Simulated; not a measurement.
# SbNCa3, r2SCAN: a self-consistent calculation at fixed positions

Program: an electronic-structure code (development build), plane waves with its own PAW datasets. The cell matches entry 1527234 of the Crystallography Open Database, at 0.990 times its volume per atom.

## Input

Lengths are in Å, energies in eV and positions fractional. Keys for the starting density, mixing and convergence are left out.

```yaml
crystal:
  lattice:
    - [4.83855907, 0.0, 0.0]
    - [0.0, 4.83855907, 0.0]
    - [0.0, 0.0, 4.83855907]
  atoms:
    - { symbol: Sb, position: [0.5, 0.5, 0.5] }
    - { symbol: "N", position: [0.0, 0.0, 0.0] }
    - { symbol: Ca, position: [0.0, 0.5, 0.5] }
    - { symbol: Ca, position: [0.5, 0.0, 0.5] }
    - { symbol: Ca, position: [0.5, 0.5, 0.0] }
kpoints:
  mp_grid: { grid: [4, 4, 4], shift: [0.0, 0.0, 0.0] }
magnetization:
  spin_polarized: false
scf:
  occupations: { method: fermi_dirac, width: 0.1315 }
  lower_state_search: "off"
hamiltonian:
  pseudopotentials: { kind: paw }
  xc: r2scan
basis:
  ecutwfc: 500
```

## Result

- Free energy: -12340.4987 eV per cell, -2468.0997 eV per atom (its zero depends on the PAW datasets)
- Energy extrapolated to zero smearing: -12340.4878 eV per cell
- Valence electrons: 50
- k-points at the start of the run: 10
- Spin: not polarised

Electrons near each atom are the smooth valence density's integral over a sphere (radii in Å: Sb 1.40, N 1.02, Ca 1.40). The spheres may overlap, only waves up to 11 Å⁻¹ are summed, and the values aren't ionic charges.

| Atom | Electrons |
|---|---|
| Sb 1 | 14.30 |
| N 2 | 4.30 |
| Ca 3 | 8.92 |
| Ca 4 | 8.92 |
| Ca 5 | 8.92 |

Long-wave Fourier components of the smooth valence density, as its integral over the cell times exp(-iG·r), in electrons:

| h k l | d, Å | Re | Im |
|---|---|---|---|
| 0 0 1 | 4.839 | -15.2 | 0.00 |
| 0 1 0 | 4.839 | -15.2 | 0.00 |
| 1 0 0 | 4.839 | -15.2 | 0.00 |
| 0 1 1 | 3.421 | 7.78 | 0.00 |
| 0 1 -1 | 3.421 | 7.78 | 0.00 |
| 1 0 1 | 3.421 | 7.78 | 0.00 |
| 1 0 -1 | 3.421 | 7.78 | 0.00 |
| 1 1 0 | 3.421 | 7.78 | 0.00 |
| 1 -1 0 | 3.421 | 7.78 | 0.00 |
| 1 1 1 | 2.793 | 10.6 | 0.00 |
| 1 1 -1 | 2.793 | 10.6 | 0.00 |
| 1 -1 1 | 2.793 | 10.6 | 0.00 |
| 1 -1 -1 | 2.793 | 10.6 | 0.00 |
| 0 0 2 | 2.419 | 23.6 | 0.00 |

This state isn't known to be the ground state.
